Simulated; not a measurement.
# Au2Si2Ce, r2SCAN: a self-consistent calculation at fixed positions

Program: an electronic-structure code (development build), plane waves with its own PAW datasets. The cell matches entry 1510380 of the Crystallography Open Database, at 0.995 times its volume per atom.

## Input

Lengths are in Å, energies in eV and positions fractional. Keys for the starting density, mixing and convergence are left out.

```yaml
crystal:
  lattice:
    - [0.0, 4.293407, 0.0]
    - [4.293407, 0.0, 0.0]
    - [2.146704, 2.146704, -5.097379]
  atoms:
    - { symbol: Au, position: [0.75, 0.25, 0.5] }
    - { symbol: Au, position: [0.25, 0.75, 0.5] }
    - { symbol: Si, position: [0.3877, 0.3877, 0.2246] }
    - { symbol: Si, position: [0.6123, 0.6123, 0.7754] }
    - { symbol: Ce, position: [0.0, 0.0, 0.0] }
kpoints:
  mp_grid: { grid: [5, 5, 4], shift: [0.5, 0.5, 0.0] }
magnetization:
  spin_polarized: false
scf:
  occupations: { method: fermi_dirac, width: 0.0312 }
  lower_state_search: standard
hamiltonian:
  pseudopotentials: { kind: paw }
  xc: r2scan
basis:
  ecutwfc: 500
```

## Result

- Free energy: -34197.8247 eV per cell, -6839.5649 eV per atom (its zero depends on the PAW datasets)
- Energy extrapolated to zero smearing: -34197.8177 eV per cell
- Valence electrons: 58
- k-points at the start of the run: 33
- Spin: not polarised

Electrons near each atom are the smooth valence density's integral over a sphere (radii in Å: Au 1.40, Si 1.40, Ce 1.40). The spheres may overlap, only waves up to 11 Å⁻¹ are summed, and the values aren't ionic charges.

| Atom | Electrons |
|---|---|
| Au 1 | 18.07 |
| Au 2 | 18.07 |
| Si 3 | 3.62 |
| Si 4 | 3.62 |
| Ce 5 | 9.26 |

Long-wave Fourier components of the smooth valence density, as its integral over the cell times exp(-iG·r), in electrons:

| h k l | d, Å | Re | Im |
|---|---|---|---|
| 0 0 1 | 5.097 | -22.6 | 0.00 |
| 0 1 0 | 3.957 | 3.65 | 0.00 |
| 0 1 1 | 3.957 | 3.65 | 0.00 |
| 1 0 0 | 3.957 | 3.65 | 0.00 |
| 1 0 1 | 3.957 | 3.65 | 0.00 |
| 1 1 1 | 3.036 | -17.0 | 0.00 |
| 1 -1 0 | 3.036 | -17.0 | 0.00 |
| 0 1 2 | 2.665 | 4.25 | 0.00 |
| 0 1 -1 | 2.665 | 4.25 | 0.00 |
| 1 0 2 | 2.665 | 4.25 | 0.00 |
| 1 0 -1 | 2.665 | 4.25 | 0.00 |
| 1 1 0 | 2.608 | 24.0 | 0.00 |
| 1 1 2 | 2.608 | 24.0 | 0.00 |
| 1 -1 1 | 2.608 | 24.0 | 0.00 |

This state isn't known to be the ground state.
